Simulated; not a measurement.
# Mn4C4O12, PBE +U: a self-consistent calculation at fixed positions

Program: an electronic-structure code (development build), plane waves with its own PAW datasets. The cell is a known structure type with other elements put in, at an estimated volume. It was generated, and needn't be a real material.

## Input

Lengths are in Å, energies in eV and positions fractional. Keys for the starting density, mixing and convergence are left out.

```yaml
crystal:
  lattice:
    - [3.68517242, -8.39508274, 0.0]
    - [1.84258621, -1.69434334, -3.84037533]
    - [3.8598367, 1.69434334, 3.84037533]
  atoms:
    - { symbol: Mn, position: [0.0, 0.0, 0.0], spin: 4.5 }
    - { symbol: Mn, position: [0.5, 0.0, 0.0], spin: -4.5 }
    - { symbol: Mn, position: [0.25, 0.0, 0.5], spin: 4.5 }
    - { symbol: Mn, position: [0.75, 0.0, 0.5], spin: -4.5 }
    - { symbol: C, position: [0.375, 0.5, 0.75] }
    - { symbol: C, position: [0.875, 0.5, 0.75] }
    - { symbol: C, position: [0.125, 0.5, 0.25] }
    - { symbol: C, position: [0.625, 0.5, 0.25] }
    - { symbol: O, position: [0.125, 0.5, 0.75] }
    - { symbol: O, position: [0.625, 0.5, 0.75] }
    - { symbol: O, position: [0.125, 0.0, 0.75] }
    - { symbol: O, position: [0.625, 0.0, 0.75] }
    - { symbol: O, position: [0.375, 0.0, 0.75] }
    - { symbol: O, position: [0.875, 0.0, 0.75] }
    - { symbol: O, position: [0.375, 0.5, 0.25] }
    - { symbol: O, position: [0.875, 0.5, 0.25] }
    - { symbol: O, position: [0.375, 0.0, 0.25] }
    - { symbol: O, position: [0.875, 0.0, 0.25] }
    - { symbol: O, position: [0.125, 0.0, 0.25] }
    - { symbol: O, position: [0.625, 0.0, 0.25] }
kpoints:
  mp_grid: { grid: [3, 5, 4], shift: [0.0, 0.5, 0.0] }
magnetization:
  spin_polarized: true
scf:
  occupations: { method: cold, width: 0.0492 }
hamiltonian:
  pseudopotentials: { kind: paw }
  xc: pbe
  hubbard:
    projectors: all-electron-ortho-atomic
    sites: [{ species: Mn, l: d, u_eff: 6.73 }]
basis:
  ecutwfc: 420
```

## Result

- Free energy: -23344.7898 eV per cell, -1167.2395 eV per atom (its zero depends on the PAW datasets)
- Energy extrapolated to zero smearing: -23344.7898 eV per cell
- Valence electrons: 148
- k-points at the start of the run: 31 (the crystal's symmetry wasn't imposed)
- Spin: collinear
- Total spin moment of the cell: about -11.9 μB

Electrons near each atom are the smooth valence density's integral over a sphere (radii in Å: Mn 1.40, C 1.06, O 0.95). The spheres may overlap, only waves up to 11 Å⁻¹ are summed, and the values aren't ionic charges. The spin moments are the program's own, from other spheres that don't overlap.

| Atom | Electrons | Spin moment, μB |
|---|---|---|
| Mn 1 | 16.51 | -3.03 |
| Mn 2 | 16.51 | -3.03 |
| Mn 3 | 16.51 | -3.03 |
| Mn 4 | 16.51 | -3.03 |
| C 5 | 2.85 | -0.53 |
| C 6 | 2.85 | -0.53 |
| C 7 | 2.85 | -0.53 |
| C 8 | 2.85 | -0.53 |
| O 9 | 5.65 | 0.39 |
| O 10 | 5.65 | 0.39 |
| O 11 | 5.65 | 0.39 |
| O 12 | 5.65 | 0.39 |
| O 13 | 5.65 | 0.39 |
| O 14 | 5.65 | 0.39 |
| O 15 | 5.65 | 0.39 |
| O 16 | 5.65 | 0.39 |
| O 17 | 5.65 | 0.39 |
| O 18 | 5.65 | 0.39 |
| O 19 | 5.65 | 0.39 |
| O 20 | 5.65 | 0.39 |

Long-wave Fourier components of the smooth valence density, as its integral over the cell times exp(-iG·r), in electrons:

| h k l | d, Å | Re | Im |
|---|---|---|---|
| 2 0 1 | 3.517 | 53.8 | 0.00 |
| 0 1 0 | 3.517 | 53.8 | 0.00 |
| 2 1 -1 | 3.517 | 53.8 | 0.00 |
| 2 0 -1 | 2.741 | 28.9 | 0.00 |
| 2 1 1 | 2.741 | 28.9 | 0.00 |
| 0 1 -2 | 2.741 | 28.9 | 0.00 |
| 0 0 2 | 2.526 | -16.3 | 0.00 |
| 2 -1 1 | 2.292 | 25.0 | 0.00 |
| 4 1 0 | 2.292 | 25.0 | 0.00 |
| 2 2 -1 | 2.292 | 25.0 | 0.00 |
| 4 0 0 | 1.920 | -9.01 | 0.00 |
| 0 2 -2 | 1.920 | -9.00 | 0.00 |
| 4 2 0 | 1.920 | -9.00 | 0.00 |

This state isn't known to be the ground state.
